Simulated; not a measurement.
# U2Br10, a composed functional: a self-consistent calculation at fixed positions

Program: an electronic-structure code (development build), plane waves with its own PAW datasets. The cell matches entry 1008256 of the Crystallography Open Database, at 1.039 times its volume per atom.

## Input

Lengths are in Å, energies in eV and positions fractional. Keys for the starting density, mixing and convergence are left out.

```yaml
crystal:
  lattice:
    - [7.54500334, 0.0, 0.0]
    - [-3.31750221, 9.7062229, 0.0]
    - [-3.13332877, -0.97726481, 5.92363287]
  atoms:
    - { symbol: U, position: [0.224, 0.223, 0.099] }
    - { symbol: U, position: [0.776, 0.777, 0.901] }
    - { symbol: Br, position: [0.803, 0.043, 0.052] }
    - { symbol: Br, position: [0.197, 0.957, 0.948] }
    - { symbol: Br, position: [0.391, 0.163, 0.531] }
    - { symbol: Br, position: [0.609, 0.837, 0.469] }
    - { symbol: Br, position: [0.002, 0.264, 0.684] }
    - { symbol: Br, position: [0.998, 0.736, 0.316] }
    - { symbol: Br, position: [0.595, 0.352, 0.121] }
    - { symbol: Br, position: [0.405, 0.648, 0.879] }
    - { symbol: Br, position: [0.189, 0.445, 0.28] }
    - { symbol: Br, position: [0.811, 0.555, 0.72] }
kpoints:
  mp_grid: { grid: [3, 2, 3], shift: [0.5, 0.0, 0.5] }
magnetization:
  spin_polarized: false
scf:
  occupations: { method: fermi_dirac }
  lower_state_search: "off"
hamiltonian:
  pseudopotentials: { kind: paw }
  xc:
    exchange: { pbe: { weight: 1.0, kappa: 1.18, mu: 0.1128 } }
    correlation: pbesol
basis:
  ecutwfc: 420
```

## Result

- Free energy: -55099.7067 eV per cell, -4591.6422 eV per atom (its zero depends on the PAW datasets)
- Energy extrapolated to zero smearing: -55099.4239 eV per cell
- Valence electrons: 98
- k-points at the start of the run: 10
- Spin: not polarised

Electrons near each atom are the smooth valence density's integral over a sphere (radii in Å: U 1.40, Br 1.40). The spheres may overlap, only waves up to 11 Å⁻¹ are summed, and the values aren't ionic charges.

| Atom | Electrons |
|---|---|
| U 1 | 10.84 |
| U 2 | 10.84 |
| Br 3 | 6.05 |
| Br 4 | 6.05 |
| Br 5 | 6.01 |
| Br 6 | 6.01 |
| Br 7 | 6.05 |
| Br 8 | 6.05 |
| Br 9 | 6.07 |
| Br 10 | 6.07 |
| Br 11 | 6.02 |
| Br 12 | 6.02 |

Long-wave Fourier components of the smooth valence density, as the integral over the cell of the density times exp(-iG·r), in electrons:

| h k l | d, Å | Re | Im |
|---|---|---|---|
| 0 1 0 | 9.577 | 2.29 | 0.00 |
| 1 -1 0 | 6.380 | 23.4 | 0.00 |
| 1 0 0 | 6.245 | 4.57 | 0.00 |
| 1 0 -1 | 5.982 | 16.0 | 0.00 |
| 0 0 1 | 5.924 | 18.0 | 0.00 |
| 1 -1 -1 | 5.537 | 17.6 | 0.00 |
| 0 1 -1 | 5.450 | 14.8 | 0.00 |
| 0 2 0 | 4.788 | -18.3 | 0.00 |
| 1 1 -1 | 4.710 | -8.13 | 0.00 |
| 0 1 1 | 4.707 | -5.27 | 0.00 |
| 1 -2 0 | 4.698 | 5.06 | 0.00 |
| 1 1 0 | 4.540 | -18.6 | 0.00 |
| 1 -2 -1 | 4.114 | -7.84 | 0.00 |
| 0 2 -1 | 4.061 | -7.71 | 0.00 |

This state isn't known to be the ground state.
